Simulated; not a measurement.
# CrKP2S7, a composed functional: a self-consistent calculation at fixed positions

Program: an electronic-structure code (development build), plane waves with its own PAW datasets. The cell is strained, with displaced atoms. It was generated, and needn't be a real material.

## Input

Lengths are in Å, energies in eV and positions fractional. Keys for the starting density, mixing and convergence are left out.

```yaml
crystal:
  lattice:
    - [4.313388, 4.851773, -0.004321]
    - [4.285666, -4.827146, -0.056544]
    - [0.928759, -0.031489, -6.285622]
  atoms:
    - { symbol: Cr, position: [0.503059, 0.493061, 0.997183] }
    - { symbol: K, position: [0.097868, 0.884478, 0.454543] }
    - { symbol: P, position: [0.040853, 0.342505, 0.895927] }
    - { symbol: P, position: [0.648701, 0.964609, 0.04497] }
    - { symbol: S, position: [0.809189, 0.510619, 0.777038] }
    - { symbol: S, position: [0.494395, 0.176128, 0.217021] }
    - { symbol: S, position: [0.499403, 0.82188, 0.828348] }
    - { symbol: S, position: [0.148286, 0.462233, 0.118724] }
    - { symbol: S, position: [0.30138, 0.393923, 0.687542] }
    - { symbol: S, position: [0.637, 0.67719, 0.287161] }
    - { symbol: S, position: [0.981561, 0.045612, 0.987117] }
kpoints:
  mp_grid: { grid: [3, 3, 3], shift: [0.0, 0.0, 0.0] }
magnetization:
  spin_polarized: false
scf:
  occupations: { method: tetrahedron }
  lower_state_search: "off"
hamiltonian:
  pseudopotentials: { kind: paw }
  xc: { exchange: pbe, correlation: vwn5 }
basis:
  ecutwfc: 420
```

## Result

- Free energy: -12939.9891 eV per cell, -1176.3626 eV per atom (its zero depends on the PAW datasets)
- Valence electrons: 75
- k-points at the start of the run: 14
- Spin: not polarised

Electrons near each atom are the smooth valence density's integral over a sphere (radii in Å: Cr 1.40, K 1.40, P 1.39, S 1.32). The spheres may overlap, only waves up to 11 Å⁻¹ are summed, and the values aren't ionic charges.

| Atom | Electrons |
|---|---|
| Cr 1 | 13.61 |
| K 2 | 7.80 |
| P 3 | 6.19 |
| P 4 | 5.19 |
| S 5 | 5.47 |
| S 6 | 5.43 |
| S 7 | 5.57 |
| S 8 | 5.81 |
| S 9 | 5.48 |
| S 10 | 5.27 |
| S 11 | 5.73 |

Long-wave Fourier components of the smooth valence density, as its integral over the cell times exp(-iG·r), in electrons:

| h k l | d, Å | Re | Im |
|---|---|---|---|
| 1 0 0 | 6.409 | -10.2 | -1.95 |
| 0 1 0 | 6.363 | -12.2 | 1.27 |
| 0 0 1 | 6.279 | 21.8 | 0.52 |
| 1 -1 0 | 4.839 | 15.9 | 3.55 |
| 0 1 1 | 4.769 | -10.4 | -13.1 |
| 1 0 1 | 4.750 | -11.0 | 7.75 |
| 1 0 -1 | 4.260 | -11.9 | 2.37 |
| 1 1 0 | 4.249 | 5.57 | -0.83 |
| 0 1 -1 | 4.219 | -12.5 | -0.84 |
| 1 -1 -1 | 3.853 | 10.8 | 13.0 |
| 1 -1 1 | 3.813 | 2.96 | 11.4 |
| 1 1 1 | 3.799 | 8.57 | -1.96 |
| 1 1 -1 | 3.292 | -2.02 | -0.14 |
| 2 0 0 | 3.204 | 15.5 | -9.22 |

This state isn't known to be the ground state.
